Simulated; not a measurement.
# Li2Br2, PBE: a self-consistent calculation at fixed positions

Program: an electronic-structure code (development build), plane waves with its own PAW datasets. The cell is strained, with displaced atoms. It was generated, and needn't be a real material.

## Input

Lengths are in Å, energies in eV and positions fractional. Keys for the starting density, mixing and convergence are left out.

```yaml
crystal:
  lattice:
    - [-2.74808, 0.027465, 2.784146]
    - [2.644756, -0.088003, 2.680822]
    - [-0.115469, 5.279543, -0.060538]
  atoms:
    - { symbol: Li, position: [0.999122, 0.026945, 0.994687] }
    - { symbol: Li, position: [0.559143, 0.50811, 0.482328] }
    - { symbol: Br, position: [0.005623, 0.005913, 0.490195] }
    - { symbol: Br, position: [0.485787, 0.431987, 0.013482] }
kpoints:
  mp_grid: { grid: [5, 5, 4], shift: [0.0, 0.5, 0.5] }
magnetization:
  spin_polarized: false
scf:
  occupations: { method: fermi_dirac, width: 0.012 }
  lower_state_search: "off"
hamiltonian:
  pseudopotentials: { kind: paw }
  xc: pbe
basis:
  ecutwfc: 420
```

## Result

- Free energy: -5981.7266 eV per cell, -1495.4316 eV per atom (its zero depends on the PAW datasets)
- Energy extrapolated to zero smearing: -5981.7266 eV per cell
- Valence electrons: 20
- k-points at the start of the run: 50
- Spin: not polarised

Electrons near each atom are the smooth valence density's integral over a sphere (radii in Å: Li 1.40, Br 1.40). The spheres may overlap, only waves up to 11 Å⁻¹ are summed, and the values aren't ionic charges.

| Atom | Electrons |
|---|---|
| Li 1 | 2.73 |
| Li 2 | 2.68 |
| Br 3 | 6.17 |
| Br 4 | 6.18 |

Long-wave Fourier components of the smooth valence density, as its integral over the cell times exp(-iG·r), in electrons:

| h k l | d, Å | Re | Im |
|---|---|---|---|
| 0 0 1 | 5.275 | 0.01 | -0.98 |
| 1 0 0 | 3.911 | 0.15 | 0.26 |
| 0 1 0 | 3.762 | 0.34 | -2.11 |
| 1 0 1 | 3.164 | -2.72 | -0.52 |
| 0 1 -1 | 3.134 | -2.19 | -1.96 |
| 1 0 -1 | 3.120 | -2.68 | -1.20 |
| 0 1 1 | 2.997 | -1.98 | -1.21 |
| 1 1 0 | 2.730 | 7.72 | -0.02 |
| 1 -1 0 | 2.693 | 7.78 | -0.99 |
| 0 0 2 | 2.637 | 7.65 | 0.40 |
| 1 1 -1 | 2.449 | -0.09 | 1.75 |
| 1 -1 1 | 2.442 | -0.15 | -0.15 |
| 1 1 1 | 2.402 | -0.08 | 0.97 |
| 1 -1 -1 | 2.357 | 0.10 | 0.64 |

This state isn't known to be the ground state.
